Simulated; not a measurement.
# BaMo6S8Se, r2SCAN: a self-consistent calculation at fixed positions

Program: an electronic-structure code (development build), plane waves with its own PAW datasets. The cell is a crystal's, with a point defect. It was generated, and needn't be a real material.

## Input

Lengths are in Å, energies in eV and positions fractional. Keys for the starting density, mixing and convergence are left out.

```yaml
crystal:
  lattice:
    - [6.696664, -0.017522, 0.172982]
    - [0.150543, 6.786497, 0.044645]
    - [0.340506, 0.206, 6.772844]
  atoms:
    - { symbol: Ba, position: [0.994394, 0.996405, 0.992883] }
    - { symbol: Mo, position: [0.234593, 0.568738, 0.418543] }
    - { symbol: Mo, position: [0.423805, 0.233574, 0.56483] }
    - { symbol: Mo, position: [0.566078, 0.416847, 0.238941] }
    - { symbol: Mo, position: [0.761191, 0.433534, 0.582203] }
    - { symbol: Mo, position: [0.594876, 0.764847, 0.434762] }
    - { symbol: Mo, position: [0.430707, 0.583095, 0.767154] }
    - { symbol: S, position: [0.119986, 0.384976, 0.735326] }
    - { symbol: S, position: [0.731449, 0.119962, 0.39481] }
    - { symbol: S, position: [0.394086, 0.736253, 0.121361] }
    - { symbol: S, position: [0.87246, 0.613214, 0.263557] }
    - { symbol: S, position: [0.273732, 0.875137, 0.615329] }
    - { symbol: S, position: [0.604011, 0.268461, 0.879221] }
    - { symbol: S, position: [0.246416, 0.24435, 0.253351] }
    - { symbol: S, position: [0.740574, 0.748657, 0.749135] }
    - { symbol: Se, position: [0.492425, 0.030278, 0.120178] }
kpoints:
  mp_grid: { grid: [3, 3, 3], shift: [0.5, 0.0, 0.5] }
magnetization:
  spin_polarized: false
scf:
  occupations: { method: fermi_dirac }
  lower_state_search: "off"
hamiltonian:
  pseudopotentials: { kind: paw }
  xc: r2scan
total_charge: 2
basis:
  ecutwfc: 500
```

## Result

- Free energy: -48529.0144 eV per cell, -3033.0634 eV per atom (its zero depends on the PAW datasets)
- Energy extrapolated to zero smearing: -48528.8616 eV per cell
- Valence electrons: 156
- k-points at the start of the run: 14
- Spin: not polarised

Electrons near each atom are the smooth valence density's integral over a sphere (radii in Å: Ba 1.40, Mo 1.40, S 1.32, Se 1.40). The spheres may overlap, only waves up to 11 Å⁻¹ are summed, and the values aren't ionic charges.

| Atom | Electrons |
|---|---|
| Ba 1 | 7.31 |
| Mo 2 | 12.66 |
| Mo 3 | 12.78 |
| Mo 4 | 12.82 |
| Mo 5 | 12.76 |
| Mo 6 | 12.83 |
| Mo 7 | 12.77 |
| S 8 | 5.40 |
| S 9 | 5.49 |
| S 10 | 5.66 |
| S 11 | 5.48 |
| S 12 | 5.43 |
| S 13 | 5.54 |
| S 14 | 5.48 |
| S 15 | 5.49 |
| Se 16 | 15.36 |

Long-wave Fourier components of the smooth valence density, as its integral over the cell times exp(-iG·r), in electrons:

| h k l | d, Å | Re | Im |
|---|---|---|---|
| 0 1 0 | 6.782 | -20.4 | -2.30 |
| 0 0 1 | 6.760 | -24.9 | -9.30 |
| 1 0 0 | 6.679 | -50.1 | 0.80 |
| 1 0 1 | 4.941 | 7.42 | 7.37 |
| 0 1 1 | 4.878 | 24.2 | -10.4 |
| 1 1 0 | 4.800 | 2.75 | 2.35 |
| 1 -1 0 | 4.719 | 1.29 | -3.50 |
| 0 1 -1 | 4.703 | 24.9 | 7.32 |
| 1 0 -1 | 4.582 | 4.05 | -10.2 |
| 1 1 1 | 4.070 | 9.21 | 10.1 |
| 1 -1 1 | 3.921 | -3.69 | 6.33 |
| 1 -1 -1 | 3.820 | 1.75 | -9.08 |
| 1 1 -1 | 3.774 | -2.50 | -8.12 |
| 0 2 0 | 3.391 | 6.83 | -4.46 |

This state isn't known to be the ground state.
